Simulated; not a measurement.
# Na2B2F8, r2SCAN: a self-consistent calculation at fixed positions

Program: an electronic-structure code (development build), plane waves with its own PAW datasets. The cell is disordered. It was generated, and needn't be a real material.

## Input

Lengths are in Å, energies in eV and positions fractional. Keys for the starting density, mixing and convergence are left out.

```yaml
crystal:
  lattice:
    - [5.418557, 0.352798, -0.61202]
    - [-0.882664, 6.035056, -0.054629]
    - [0.457883, 0.711125, 4.369536]
  atoms:
    - { symbol: Na, position: [0.96985, 0.987718, 0.303585] }
    - { symbol: Na, position: [0.267583, 0.503218, 0.123248] }
    - { symbol: B, position: [0.775854, 0.198181, 0.766963] }
    - { symbol: B, position: [0.429239, 0.131968, 0.526109] }
    - { symbol: F, position: [0.201439, 0.927347, 0.817439] }
    - { symbol: F, position: [0.274321, 0.721842, 0.583082] }
    - { symbol: F, position: [0.797165, 0.584616, 0.976076] }
    - { symbol: F, position: [0.791301, 0.519252, 0.538522] }
    - { symbol: F, position: [0.578803, 0.726443, 0.427067] }
    - { symbol: F, position: [0.070827, 0.406157, 0.643147] }
    - { symbol: F, position: [0.479066, 0.441791, 0.637266] }
    - { symbol: F, position: [0.497838, 0.937898, 0.006899] }
kpoints:
  mp_grid: { grid: [4, 3, 4], shift: [0.5, 0.5, 0.5] }
magnetization:
  spin_polarized: false
scf:
  occupations: { method: fermi_dirac }
  lower_state_search: "off"
hamiltonian:
  pseudopotentials: { kind: paw }
  xc: r2scan
basis:
  ecutwfc: 500
```

## Result

- Free energy: -9744.4029 eV per cell, -812.0336 eV per atom (its zero depends on the PAW datasets)
- Energy extrapolated to zero smearing: -9744.2570 eV per cell
- Valence electrons: 80
- k-points at the start of the run: 24
- Spin: not polarised

Electrons near each atom are the smooth valence density's integral over a sphere (radii in Å: Na 1.40, B 1.15, F 0.96). The spheres may overlap, only waves up to 11 Å⁻¹ are summed, and the values aren't ionic charges.

| Atom | Electrons |
|---|---|
| Na 1 | 8.16 |
| Na 2 | 8.18 |
| B 3 | 1.92 |
| B 4 | 1.94 |
| F 5 | 6.60 |
| F 6 | 6.56 |
| F 7 | 6.55 |
| F 8 | 6.53 |
| F 9 | 6.52 |
| F 10 | 6.59 |
| F 11 | 6.64 |
| F 12 | 6.57 |

Long-wave Fourier components of the smooth valence density, as its integral over the cell times exp(-iG·r), in electrons:

| h k l | d, Å | Re | Im |
|---|---|---|---|
| 0 1 0 | 6.025 | -11.8 | 13.7 |
| 1 0 0 | 5.447 | -3.07 | -5.88 |
| 0 0 1 | 4.410 | -8.40 | 7.53 |
| 1 -1 0 | 4.211 | 0.65 | 2.23 |
| 1 1 0 | 3.889 | 3.09 | -9.71 |
| 0 1 1 | 3.812 | 11.3 | -7.01 |
| 1 0 1 | 3.450 | 3.91 | -4.05 |
| 1 0 -1 | 3.406 | -5.20 | -0.42 |
| 0 1 -1 | 3.349 | 4.88 | 6.36 |
| 1 -1 -1 | 3.182 | -15.5 | 8.21 |
| 1 1 1 | 3.067 | -1.27 | 4.08 |
| 0 2 0 | 3.013 | 23.3 | 6.20 |
| 1 -1 1 | 2.925 | 5.04 | -12.2 |
| 1 1 -1 | 2.787 | -15.8 | 4.50 |

This state isn't known to be the ground state.
